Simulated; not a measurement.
# Li8Ni4V4, PBE +U: a self-consistent calculation at fixed positions

Program: an electronic-structure code (development build), plane waves with its own PAW datasets. The cell is a known structure type with other elements put in, at an estimated volume. It was generated, and needn't be a real material.

## Input

Lengths are in Å, energies in eV and positions fractional. Keys for the starting density, mixing and convergence are left out.

```yaml
crystal:
  lattice:
    - [1.98289907, 3.43448453, 0.0]
    - [-1.98289907, 3.43448453, 8.03570738]
    - [3.96579815, 0.0, 8.03570738]
  atoms:
    - { symbol: Li, position: [0.2908, 0.3759, 0.0425] }
    - { symbol: Li, position: [0.7908, 0.8759, 0.5425] }
    - { symbol: Li, position: [0.04075, 0.29255, 0.62585] }
    - { symbol: Li, position: [0.54075, 0.79255, 0.12585] }
    - { symbol: Li, position: [0.4592, 0.2075, 0.8741] }
    - { symbol: Li, position: [0.9592, 0.7075, 0.3741] }
    - { symbol: Li, position: [0.20925, 0.12415, 0.45745] }
    - { symbol: Li, position: [0.70925, 0.62415, 0.95745] }
    - { symbol: Ni, position: [0.375, 0.625, 0.625], spin: 2.0 }
    - { symbol: Ni, position: [0.875, 0.125, 0.125], spin: -2.0 }
    - { symbol: Ni, position: [0.125, 0.875, 0.875], spin: 2.0 }
    - { symbol: Ni, position: [0.625, 0.375, 0.375], spin: -2.0 }
    - { symbol: V, position: [0.125, 0.5417, 0.2083], spin: 2.0 }
    - { symbol: V, position: [0.625, 0.0417, 0.7083], spin: -2.0 }
    - { symbol: V, position: [0.37495, 0.95835, 0.29165], spin: 2.0 }
    - { symbol: V, position: [0.87495, 0.45835, 0.79165], spin: -2.0 }
kpoints:
  mp_grid: { grid: [5, 3, 3], shift: [0.0, 0.0, 0.0] }
magnetization:
  spin_polarized: true
scf:
  occupations: { method: fermi_dirac, width: 0.0632 }
hamiltonian:
  pseudopotentials: { kind: paw }
  xc: pbe
  hubbard:
    projectors: all-electron-ortho-atomic
    sites:
      - { species: Ni, l: d, u_eff: 4.19 }
      - { species: V, l: d, u_eff: 4.14 }
basis:
  ecutwfc: 420
```

## Result

- Free energy: -36619.5260 eV per cell, -2288.7204 eV per atom (its zero depends on the PAW datasets)
- Energy extrapolated to zero smearing: -36619.5026 eV per cell
- Valence electrons: 148
- k-points at the start of the run: 23
- Spin: collinear
- Total spin moment of the cell: about 0.0 μB

Electrons near each atom are the smooth valence density's integral over a sphere (radii in Å: Li 1.40, Ni 1.38, V 1.40). The spheres may overlap, only waves up to 11 Å⁻¹ are summed, and the values aren't ionic charges. The spin moments are the program's own, from other spheres that don't overlap.

| Atom | Electrons | Spin moment, μB |
|---|---|---|
| Li 1 | 2.98 | 0.03 |
| Li 2 | 2.98 | -0.03 |
| Li 3 | 2.98 | -0.04 |
| Li 4 | 2.98 | 0.04 |
| Li 5 | 2.98 | -0.04 |
| Li 6 | 2.98 | 0.04 |
| Li 7 | 2.98 | 0.03 |
| Li 8 | 2.98 | -0.03 |
| Ni 9 | 17.88 | 0.12 |
| Ni 10 | 17.88 | -0.12 |
| Ni 11 | 17.88 | 0.12 |
| Ni 12 | 17.88 | -0.12 |
| V 13 | 12.34 | 2.47 |
| V 14 | 12.34 | -2.47 |
| V 15 | 12.34 | 2.47 |
| V 16 | 12.34 | -2.47 |

Long-wave Fourier components of the smooth valence density, as its integral over the cell times exp(-iG·r), in electrons:

| h k l | d, Å | Re | Im |
|---|---|---|---|
| 0 2 2 | 4.018 | -92.3 | 0.00 |
| 1 1 0 | 3.434 | 32.0 | 0.00 |
| 0 1 -1 | 3.434 | 32.1 | 0.01 |
| 1 0 1 | 3.434 | 32.0 | -0.01 |
| 1 0 -1 | 3.158 | 23.5 | 0.00 |
| 1 2 1 | 3.158 | -23.3 | 0.00 |
| 0 0 2 | 3.158 | -23.3 | -0.01 |
| 0 2 0 | 3.158 | 23.3 | -0.01 |
| 1 1 2 | 3.158 | 23.3 | 0.01 |
| 1 -1 0 | 3.158 | -23.5 | -0.01 |
| 1 -1 -2 | 2.611 | -39.0 | 0.00 |
| 1 3 2 | 2.611 | -39.2 | 0.00 |
| 0 1 3 | 2.611 | -39.2 | 0.00 |
| 1 2 3 | 2.611 | -39.2 | 0.00 |

This state isn't known to be the ground state.
